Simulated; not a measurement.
# Be2O2, PBE with spin-orbit coupling: a self-consistent calculation at fixed positions

Program: an electronic-structure code (development build), plane waves with its own PAW datasets. The cell matches entry 9014809 of the Crystallography Open Database, at 1.008 times its volume per atom.

## Input

Lengths are in Å, energies in eV and positions fractional. Keys for the starting density, mixing and convergence are left out.

```yaml
crystal:
  lattice:
    - [2.72109389, 0.0, 0.0]
    - [-1.36054694, 2.35653348, 0.0]
    - [0.0, 0.0, 4.41651385]
  atoms:
    - { symbol: Be, position: [0.33333, 0.66667, 0.0] }
    - { symbol: Be, position: [0.66666, 0.33333, 0.5] }
    - { symbol: O, position: [0.33333, 0.66667, 0.3782] }
    - { symbol: O, position: [0.66666, 0.33333, 0.8782] }
kpoints:
  mp_grid: { grid: [8, 8, 4], shift: [0.0, 0.0, 0.5] }
magnetization:
  noncollinear: true
  spin_orbit: true
scf:
  occupations: { method: cold, width: 0.1061 }
hamiltonian:
  pseudopotentials: { kind: paw_fr }
  xc: pbe
basis:
  ecutwfc: 420
```

## Result

- Free energy: -1326.4098 eV per cell, -331.6024 eV per atom (its zero depends on the PAW datasets)
- Energy extrapolated to zero smearing: -1326.4098 eV per cell
- Valence electrons: 16
- k-points at the start of the run: 20
- Spin: spinor wavefunctions, with every site's spin moment under 0.01 μB

Electrons near each atom are the smooth valence density's integral over a sphere (radii in Å: Be 1.31, O 0.95). The spheres may overlap, only waves up to 11 Å⁻¹ are summed, and the values aren't ionic charges.

| Atom | Electrons |
|---|---|
| Be 1 | 4.23 |
| Be 2 | 4.23 |
| O 3 | 5.92 |
| O 4 | 5.92 |

Long-wave Fourier components of the smooth valence density, as its integral over the cell times exp(-iG·r), in electrons:

| h k l | d, Å | Re | Im |
|---|---|---|---|
| 1 0 0 | 2.357 | -4.02 | 0.00 |
| 1 -1 0 | 2.357 | -4.02 | 0.00 |
| 0 1 0 | 2.357 | -4.02 | 0.00 |
| 0 0 2 | 2.208 | 0.66 | 7.03 |
| 1 0 1 | 2.079 | -3.91 | 3.83 |
| 1 0 -1 | 2.079 | 3.91 | 3.83 |
| 1 -1 1 | 2.079 | 3.91 | -3.83 |
| 1 -1 -1 | 2.079 | -3.91 | -3.83 |
| 0 1 1 | 2.079 | 3.91 | -3.83 |
| 0 1 -1 | 2.079 | -3.91 | -3.83 |
| 1 0 2 | 1.611 | -0.09 | -2.11 |
| 1 0 -2 | 1.611 | -0.09 | 2.11 |
| 1 -1 2 | 1.611 | -0.09 | -2.11 |
| 1 -1 -2 | 1.611 | -0.09 | 2.11 |

This state isn't known to be the ground state.
